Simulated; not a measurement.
# Ca2HfLi3Pb3, PBE: a self-consistent calculation at fixed positions

Program: an electronic-structure code (development build), plane waves with its own PAW datasets. The cell is a crystal's, with a point defect. It was generated, and needn't be a real material.

## Input

Lengths are in Å, energies in eV and positions fractional. Keys for the starting density, mixing and convergence are left out.

```yaml
crystal:
  lattice:
    - [2.360779, 4.180382, 0.067246]
    - [-2.463303, 4.239575, 0.132664]
    - [-0.145741, 0.257135, 10.598527]
  atoms:
    - { symbol: Ca, position: [0.958807, 0.967126, 0.331767] }
    - { symbol: Ca, position: [0.99139, 0.997276, 0.659048] }
    - { symbol: Hf, position: [0.002574, 0.919979, 0.015294] }
    - { symbol: Li, position: [0.677026, 0.664505, 0.187753] }
    - { symbol: Li, position: [0.726421, 0.569665, 0.792362] }
    - { symbol: Li, position: [0.409167, 0.260716, 0.503682] }
    - { symbol: Pb, position: [0.318835, 0.302865, 0.184261] }
    - { symbol: Pb, position: [0.295378, 0.316529, 0.860735] }
    - { symbol: Pb, position: [0.630452, 0.688022, 0.504012] }
kpoints:
  mp_grid: { grid: [4, 4, 2], shift: [0.5, 0.0, 0.0] }
magnetization:
  spin_polarized: false
scf:
  occupations: { method: fermi_dirac }
  lower_state_search: "off"
hamiltonian:
  pseudopotentials: { kind: paw }
  xc: pbe
basis:
  ecutwfc: 420
```

## Result

- Free energy: -55689.7472 eV per cell, -6187.7497 eV per atom (its zero depends on the PAW datasets)
- Energy extrapolated to zero smearing: -55689.6671 eV per cell
- Valence electrons: 97
- k-points at the start of the run: 16
- Spin: not polarised

Electrons near each atom are the smooth valence density's integral over a sphere (radii in Å: Ca 1.40, Hf 1.40, Li 1.40, Pb 1.40). The spheres may overlap, only waves up to 11 Å⁻¹ are summed, and the values aren't ionic charges.

| Atom | Electrons |
|---|---|
| Ca 1 | 8.52 |
| Ca 2 | 8.46 |
| Hf 3 | 23.67 |
| Li 4 | 2.81 |
| Li 5 | 2.78 |
| Li 6 | 2.88 |
| Pb 7 | 12.18 |
| Pb 8 | 12.14 |
| Pb 9 | 12.25 |

Long-wave Fourier components of the smooth valence density, as its integral over the cell times exp(-iG·r), in electrons:

| h k l | d, Å | Re | Im |
|---|---|---|---|
| 0 0 1 | 10.587 | 14.7 | -4.13 |
| 0 0 2 | 5.293 | 14.8 | -3.06 |
| 0 1 0 | 4.226 | 17.7 | 2.95 |
| 1 1 0 | 4.205 | 9.74 | 15.5 |
| 1 0 0 | 4.141 | 17.5 | -6.32 |
| 0 1 1 | 3.990 | 10.9 | -9.09 |
| 1 1 1 | 3.974 | 13.0 | 19.7 |
| 0 1 -1 | 3.863 | 8.45 | -3.05 |
| 1 0 1 | 3.858 | 17.4 | -15.0 |
| 1 0 -1 | 3.856 | 17.6 | -15.0 |
| 1 1 -1 | 3.846 | 3.07 | 19.7 |
| 0 0 3 | 3.529 | 0.53 | 3.12 |
| 0 1 2 | 3.381 | 15.2 | 13.9 |
| 1 1 2 | 3.372 | 10.9 | -6.32 |

This state isn't known to be the ground state.
